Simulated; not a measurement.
# Pd4Sb8, PBE: a self-consistent calculation at fixed positions

Program: an electronic-structure code (development build), plane waves with its own PAW datasets. The cell is a known structure type with other elements put in, then strained and with its atoms displaced. It was generated, and needn't be a real material.

## Input

Lengths are in Å, energies in eV and positions fractional. Keys for the starting density, mixing and convergence are left out.

```yaml
crystal:
  lattice:
    - [6.333339, -0.034029, -0.015582]
    - [-0.034029, 6.259491, -0.015578]
    - [-0.015582, -0.015578, 6.294776]
  atoms:
    - { symbol: Pd, position: [0.981349, 0.983013, 0.987182] }
    - { symbol: Pd, position: [0.502784, 0.010897, 0.49723] }
    - { symbol: Pd, position: [0.447139, 0.479649, 0.984602] }
    - { symbol: Pd, position: [0.977296, 0.483202, 0.510566] }
    - { symbol: Sb, position: [0.390849, 0.39275, 0.368227] }
    - { symbol: Sb, position: [0.140283, 0.638262, 0.905454] }
    - { symbol: Sb, position: [0.809009, 0.158431, 0.614182] }
    - { symbol: Sb, position: [0.632063, 0.881847, 0.084432] }
    - { symbol: Sb, position: [0.635737, 0.581986, 0.609619] }
    - { symbol: Sb, position: [0.925831, 0.373182, 0.142639] }
    - { symbol: Sb, position: [0.129611, 0.905909, 0.361069] }
    - { symbol: Sb, position: [0.342629, 0.123445, 0.821267] }
kpoints:
  mp_grid: { grid: [3, 3, 3], shift: [0.0, 0.0, 0.5] }
magnetization:
  spin_polarized: false
scf:
  occupations: { method: gaussian, width: 0.1504 }
  lower_state_search: "off"
hamiltonian:
  pseudopotentials: { kind: paw }
  xc: pbe
basis:
  ecutwfc: 420
```

## Result

- Free energy: -79763.9094 eV per cell, -6646.9925 eV per atom (its zero depends on the PAW datasets)
- Energy extrapolated to zero smearing: -79763.8832 eV per cell
- Valence electrons: 192
- k-points at the start of the run: 14
- Spin: not polarised

Electrons near each atom are the smooth valence density's integral over a sphere (radii in Å: Pd 1.40, Sb 1.40). The spheres may overlap, only waves up to 11 Å⁻¹ are summed, and the values aren't ionic charges.

| Atom | Electrons |
|---|---|
| Pd 1 | 17.81 |
| Pd 2 | 17.90 |
| Pd 3 | 17.80 |
| Pd 4 | 17.83 |
| Sb 5 | 13.39 |
| Sb 6 | 13.56 |
| Sb 7 | 13.53 |
| Sb 8 | 13.21 |
| Sb 9 | 13.49 |
| Sb 10 | 13.30 |
| Sb 11 | 13.15 |
| Sb 12 | 13.36 |

Long-wave Fourier components of the smooth valence density, as its integral over the cell times exp(-iG·r), in electrons:

| h k l | d, Å | Re | Im |
|---|---|---|---|
| 1 0 0 | 6.333 | -0.41 | -2.03 |
| 0 0 1 | 6.295 | -1.30 | 3.20 |
| 0 1 0 | 6.259 | -2.10 | -8.16 |
| 1 -1 0 | 4.476 | -2.87 | 0.25 |
| 1 0 -1 | 4.476 | 9.66 | -4.64 |
| 1 0 1 | 4.453 | 5.36 | -16.9 |
| 0 1 -1 | 4.449 | 0.26 | 10.3 |
| 1 1 0 | 4.428 | 1.64 | 6.13 |
| 0 1 1 | 4.427 | 4.91 | 11.9 |
| 1 -1 1 | 3.648 | 33.6 | 12.1 |
| 1 -1 -1 | 3.648 | 22.6 | 14.7 |
| 1 1 -1 | 3.634 | 21.0 | 14.0 |
| 1 1 1 | 3.610 | 19.4 | 13.6 |
| 2 0 0 | 3.167 | 37.7 | 7.96 |

This state isn't known to be the ground state.
